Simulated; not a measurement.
# Fe2Nb2O8, PBE +U: a self-consistent calculation at fixed positions

Program: an electronic-structure code (development build), plane waves with its own PAW datasets. The cell matches entry 2002235 of the Crystallography Open Database, at 0.997 times its volume per atom.

## Input

Lengths are in Å, energies in eV and positions fractional. Keys for the starting density, mixing and convergence are left out.

```yaml
crystal:
  lattice:
    - [4.98625736, 0.0, 0.0]
    - [0.0, 5.60054989, 0.0]
    - [-0.00485441, 0.0, 4.63166574]
  atoms:
    - { symbol: Fe, position: [0.25, 0.6687, 0.5] }
    - { symbol: Fe, position: [0.75, 0.3313, 0.5] }
    - { symbol: Nb, position: [0.25, 0.1824, 0.0] }
    - { symbol: Nb, position: [0.75, 0.8176, 0.0] }
    - { symbol: O, position: [0.919, 0.116, 0.767] }
    - { symbol: O, position: [0.581, 0.116, 0.233] }
    - { symbol: O, position: [0.081, 0.884, 0.233] }
    - { symbol: O, position: [0.419, 0.884, 0.767] }
    - { symbol: O, position: [0.418, 0.384, 0.738] }
    - { symbol: O, position: [0.082, 0.384, 0.262] }
    - { symbol: O, position: [0.582, 0.616, 0.262] }
    - { symbol: O, position: [0.918, 0.616, 0.738] }
kpoints:
  mp_grid: { grid: [4, 3, 4], shift: [0.5, 0.0, 0.5] }
magnetization:
  spin_polarized: true
scf:
  occupations: { method: cold, width: 0.1105 }
hamiltonian:
  pseudopotentials: { kind: paw }
  xc: pbe
  hubbard:
    projectors: atomic
    sites: [{ species: Fe, l: d, u: 7.72, j: 0.81 }]
basis:
  ecutwfc: 420
```

## Result

- Free energy: -22603.6224 eV per cell, -1883.6352 eV per atom (its zero depends on the PAW datasets)
- Energy extrapolated to zero smearing: -22603.6224 eV per cell
- Valence electrons: 106
- k-points at the start of the run: 24 (the crystal's symmetry wasn't imposed)
- Spin: collinear
- Total spin moment of the cell: about 0.0 μB

Electrons near each atom are the smooth valence density's integral over a sphere (radii in Å: Fe 1.40, Nb 1.40, O 0.95). The spheres may overlap, only waves up to 11 Å⁻¹ are summed, and the values aren't ionic charges. The spin moments are the program's own, from other spheres that don't overlap.

| Atom | Electrons | Spin moment, μB |
|---|---|---|
| Fe 1 | 15.78 | 3.87 |
| Fe 2 | 15.78 | -3.87 |
| Nb 3 | 12.13 | -0.01 |
| Nb 4 | 12.13 | 0.01 |
| O 5 | 5.78 | -0.08 |
| O 6 | 5.78 | -0.08 |
| O 7 | 5.78 | 0.08 |
| O 8 | 5.78 | 0.08 |
| O 9 | 5.80 | -0.01 |
| O 10 | 5.80 | -0.01 |
| O 11 | 5.80 | 0.01 |
| O 12 | 5.80 | 0.01 |

Long-wave Fourier components of the smooth valence density, as its integral over the cell times exp(-iG·r), in electrons:

| h k l | d, Å | Re | Im |
|---|---|---|---|
| 0 1 0 | 5.601 | -5.16 | 0.00 |
| 0 0 1 | 4.632 | -7.25 | 0.00 |
| 1 1 0 | 3.724 | 6.69 | 0.00 |
| 1 -1 0 | 3.724 | -6.69 | 0.00 |
| 0 1 1 | 3.569 | 20.8 | 0.00 |
| 0 1 -1 | 3.569 | 20.8 | 0.00 |
| 1 1 -1 | 2.903 | -29.5 | 0.00 |
| 1 -1 -1 | 2.903 | 29.5 | 0.00 |
| 1 1 1 | 2.901 | -29.5 | 0.00 |
| 1 -1 1 | 2.901 | 29.5 | 0.00 |
| 0 2 0 | 2.800 | -15.5 | 0.00 |
| 2 0 0 | 2.493 | -14.2 | 0.00 |
| 1 2 0 | 2.442 | -9.58 | 0.00 |
| 1 -2 0 | 2.442 | 9.58 | 0.00 |

This state isn't known to be the ground state.
